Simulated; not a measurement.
# Pd2Si2Ca, PBEsol: a self-consistent calculation at fixed positions

Program: an electronic-structure code (development build), plane waves with its own PAW datasets. The cell is a known structure type with other elements put in, at an estimated volume. It was generated, and needn't be a real material.

## Input

Lengths are in Å, energies in eV and positions fractional. Keys for the starting density, mixing and convergence are left out.

```yaml
crystal:
  lattice:
    - [0.0, 4.12542769, 0.0]
    - [4.12542769, 0.0, 0.0]
    - [2.06271334, 2.06271334, -5.00390469]
  atoms:
    - { symbol: Pd, position: [0.25, 0.75, 0.5] }
    - { symbol: Pd, position: [0.75, 0.25, 0.5] }
    - { symbol: Si, position: [0.3711, 0.3711, 0.2578] }
    - { symbol: Si, position: [0.6289, 0.6289, 0.7422] }
    - { symbol: Ca, position: [0.0, 0.0, 0.0] }
kpoints:
  mp_grid: { grid: [5, 5, 4], shift: [0.5, 0.5, 0.5] }
magnetization:
  spin_polarized: false
scf:
  occupations: { method: gaussian, width: 0.032 }
  lower_state_search: "off"
hamiltonian:
  pseudopotentials: { kind: paw }
  xc: pbesol
basis:
  ecutwfc: 420
```

## Result

- Free energy: -16854.1308 eV per cell, -3370.8262 eV per atom (its zero depends on the PAW datasets)
- Energy extrapolated to zero smearing: -16854.1291 eV per cell
- Valence electrons: 54
- k-points at the start of the run: 30
- Spin: not polarised

Electrons near each atom are the smooth valence density's integral over a sphere (radii in Å: Pd 1.40, Si 1.40, Ca 1.40). The spheres may overlap, only waves up to 11 Å⁻¹ are summed, and the values aren't ionic charges.

| Atom | Electrons |
|---|---|
| Pd 1 | 17.65 |
| Pd 2 | 17.65 |
| Si 3 | 3.70 |
| Si 4 | 3.70 |
| Ca 5 | 8.48 |

Long-wave Fourier components of the smooth valence density, as its integral over the cell times exp(-iG·r), in electrons:

| h k l | d, Å | Re | Im |
|---|---|---|---|
| 0 0 1 | 5.004 | -22.9 | 0.00 |
| 0 1 0 | 3.814 | 4.20 | 0.00 |
| 0 1 1 | 3.814 | 4.20 | 0.00 |
| 1 0 0 | 3.814 | 4.20 | 0.00 |
| 1 0 1 | 3.814 | 4.20 | 0.00 |
| 1 -1 0 | 2.917 | -15.4 | 0.00 |
| 1 1 1 | 2.917 | -15.4 | 0.00 |
| 0 1 -1 | 2.594 | 5.82 | 0.00 |
| 1 0 -1 | 2.594 | 5.82 | 0.00 |
| 0 1 2 | 2.594 | 5.82 | 0.00 |
| 1 0 2 | 2.594 | 5.82 | 0.00 |
| 1 1 0 | 2.520 | 24.4 | 0.00 |
| 1 -1 1 | 2.520 | 24.5 | 0.00 |
| 1 -1 -1 | 2.520 | 24.5 | 0.00 |

This state isn't known to be the ground state.
